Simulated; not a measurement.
# Lu2Bi4O8Br2, r2SCAN: a self-consistent calculation at fixed positions

Program: an electronic-structure code (development build), plane waves with its own PAW datasets. The cell is a slab in vacuum. It was generated, and needn't be a real material.

## Input

Lengths are in Å, energies in eV and positions fractional. Keys for the starting density, mixing and convergence are left out.

```yaml
crystal:
  lattice:
    - [3.654012, 0.0, 0.0]
    - [-0.081094, -10.399905, 0.0]
    - [0.0, 0.0, 23.72728393]
  atoms:
    - { symbol: Lu, position: [0.984139, 0.956276, 0.39128988] }
    - { symbol: Lu, position: [0.972014, 0.792669, 0.54213232] }
    - { symbol: Bi, position: [0.474323, 0.659209, 0.42537424] }
    - { symbol: Bi, position: [0.508718, 0.488308, 0.57835713] }
    - { symbol: Bi, position: [0.472872, 0.253775, 0.35823738] }
    - { symbol: Bi, position: [0.498549, 0.10153, 0.50841342] }
    - { symbol: O, position: [0.493474, 0.829165, 0.37256305] }
    - { symbol: O, position: [0.490353, 0.676708, 0.52300742] }
    - { symbol: O, position: [0.972045, 0.747151, 0.44447401] }
    - { symbol: O, position: [0.004915, 0.599551, 0.59646852] }
    - { symbol: O, position: [0.49963, 0.076283, 0.41845221] }
    - { symbol: O, position: [0.510362, 0.922729, 0.56691779] }
    - { symbol: O, position: [0.990116, 0.005511, 0.48972123] }
    - { symbol: O, position: [0.010686, 0.837717, 0.64176262] }
    - { symbol: Br, position: [0.021812, 0.372119, 0.47044893] }
    - { symbol: Br, position: [0.9773, 0.220739, 0.62066233] }
kpoints:
  mp_grid: { grid: [5, 2, 1], shift: [0.5, 0.5, 0.0] }
magnetization:
  spin_polarized: false
scf:
  occupations: { method: gaussian, width: 0.023 }
  lower_state_search: "off"
hamiltonian:
  pseudopotentials: { kind: paw }
  xc: r2scan
efield:
  axis: 3
  dipole_correction: true
basis:
  ecutwfc: 500
```

## Result

- Free energy: -89266.1750 eV per cell, -5579.1359 eV per atom (its zero depends on the PAW datasets)
- Energy extrapolated to zero smearing: -89266.1699 eV per cell
- Valence electrons: 172
- k-points at the start of the run: 5
- Spin: not polarised

Electrons near each atom are the smooth valence density's integral over a sphere (radii in Å: Lu 1.40, Bi 1.40, O 0.95, Br 1.40). The spheres may overlap, only waves up to 11 Å⁻¹ are summed, and the values aren't ionic charges.

| Atom | Electrons |
|---|---|
| Lu 1 | 22.82 |
| Lu 2 | 22.93 |
| Bi 3 | 12.89 |
| Bi 4 | 12.58 |
| Bi 5 | 12.63 |
| Bi 6 | 12.83 |
| O 7 | 5.69 |
| O 8 | 5.72 |
| O 9 | 5.80 |
| O 10 | 5.62 |
| O 11 | 5.72 |
| O 12 | 5.53 |
| O 13 | 5.77 |
| O 14 | 5.18 |
| Br 15 | 6.07 |
| Br 16 | 5.96 |

Long-wave Fourier components of the smooth valence density, as its integral over the cell times exp(-iG·r), in electrons:

| h k l | d, Å | Re | Im |
|---|---|---|---|
| 0 0 1 | 23.727 | -146 | -14.2 |
| 0 0 2 | 11.864 | 83.4 | 17.3 |
| 0 1 0 | 10.400 | 30.4 | 31.6 |
| 0 1 1 | 9.525 | -31.2 | -47.5 |
| 0 1 -1 | 9.525 | -18.5 | -14.0 |
| 0 0 3 | 7.909 | -16.4 | -6.20 |
| 0 1 2 | 7.820 | 19.8 | 52.6 |
| 0 1 -2 | 7.820 | 3.78 | 0.79 |
| 0 1 3 | 6.295 | -4.78 | -40.2 |
| 0 1 -3 | 6.295 | 6.23 | 6.02 |
| 0 0 4 | 5.932 | -25.7 | -12.9 |
| 0 2 0 | 5.200 | -8.10 | 5.49 |
| 0 1 4 | 5.153 | -1.53 | 12.3 |
| 0 1 -4 | 5.153 | -9.61 | -6.80 |

This state isn't known to be the ground state.
